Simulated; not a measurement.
# K4Rh2F10, PBE: a self-consistent calculation at fixed positions

Program: an electronic-structure code (development build), plane waves with its own PAW datasets. The cell is a known structure type with other elements put in, then strained and with its atoms displaced. It was generated, and needn't be a real material.

## Input

Lengths are in Å, energies in eV and positions fractional. Keys for the starting density, mixing and convergence are left out.

```yaml
crystal:
  lattice:
    - [-0.029646, 5.765485, 0.046463]
    - [6.522529, -2.916604, 0.002662]
    - [3.413928, -0.070115, -6.470738]
  atoms:
    - { symbol: K, position: [0.47881, 0.950427, 0.243909] }
    - { symbol: K, position: [0.537487, 0.05004, 0.748545] }
    - { symbol: K, position: [0.159602, 0.333786, 0.233835] }
    - { symbol: K, position: [0.841035, 0.671538, 0.771959] }
    - { symbol: Rh, position: [0.193859, 0.372679, 0.714313] }
    - { symbol: Rh, position: [0.819238, 0.630876, 0.279193] }
    - { symbol: F, position: [0.493805, 0.503846, 0.496976] }
    - { symbol: F, position: [0.998976, 0.500424, 0.498741] }
    - { symbol: F, position: [0.061301, 0.112157, 0.670983] }
    - { symbol: F, position: [0.940768, 0.889389, 0.319962] }
    - { symbol: F, position: [0.347673, 0.679401, 0.687253] }
    - { symbol: F, position: [0.676034, 0.331096, 0.303523] }
    - { symbol: F, position: [0.376289, 0.280226, 0.915477] }
    - { symbol: F, position: [0.103765, 0.725577, 0.086641] }
    - { symbol: F, position: [0.602904, 0.709436, 0.095555] }
    - { symbol: F, position: [0.905632, 0.279085, 0.913991] }
kpoints:
  mp_grid: { grid: [4, 3, 3], shift: [0.0, 0.5, 0.0] }
magnetization:
  spin_polarized: false
scf:
  occupations: { method: fermi_dirac }
  lower_state_search: "off"
hamiltonian:
  pseudopotentials: { kind: paw }
  xc: pbe
basis:
  ecutwfc: 420
```

## Result

- Free energy: -27046.9723 eV per cell, -1690.4358 eV per atom (its zero depends on the PAW datasets)
- Energy extrapolated to zero smearing: -27046.9701 eV per cell
- Valence electrons: 140
- k-points at the start of the run: 19
- Spin: not polarised

Electrons near each atom are the smooth valence density's integral over a sphere (radii in Å: K 1.40, Rh 1.40, F 0.96). The spheres may overlap, only waves up to 11 Å⁻¹ are summed, and the values aren't ionic charges.

| Atom | Electrons |
|---|---|
| K 1 | 7.84 |
| K 2 | 7.83 |
| K 3 | 7.85 |
| K 4 | 7.84 |
| Rh 5 | 17.24 |
| Rh 6 | 17.29 |
| F 7 | 6.75 |
| F 8 | 6.76 |
| F 9 | 6.77 |
| F 10 | 6.78 |
| F 11 | 6.74 |
| F 12 | 6.76 |
| F 13 | 6.76 |
| F 14 | 6.75 |
| F 15 | 6.75 |
| F 16 | 6.73 |

Long-wave Fourier components of the smooth valence density, as its integral over the cell times exp(-iG·r), in electrons:

| h k l | d, Å | Re | Im |
|---|---|---|---|
| 0 0 1 | 6.484 | -5.37 | -1.07 |
| 0 1 1 | 5.864 | 32.7 | 0.81 |
| 0 1 0 | 5.768 | -27.6 | 0.57 |
| 1 -1 0 | 5.160 | 10.9 | 1.58 |
| 1 0 0 | 5.153 | 10.8 | -0.49 |
| 1 -1 -1 | 4.560 | 21.1 | -2.05 |
| 1 0 1 | 4.475 | 21.9 | -0.75 |
| 1 0 -1 | 3.702 | -27.3 | 1.19 |
| 1 -1 1 | 3.661 | -26.6 | -0.20 |
| 0 1 2 | 3.635 | 6.94 | -1.44 |
| 0 1 -1 | 3.567 | -10.9 | -0.63 |
| 1 -2 -1 | 3.464 | -7.50 | 1.07 |
| 1 1 1 | 3.422 | -8.34 | -0.49 |
| 0 2 1 | 3.253 | -20.2 | -0.36 |

This state isn't known to be the ground state.
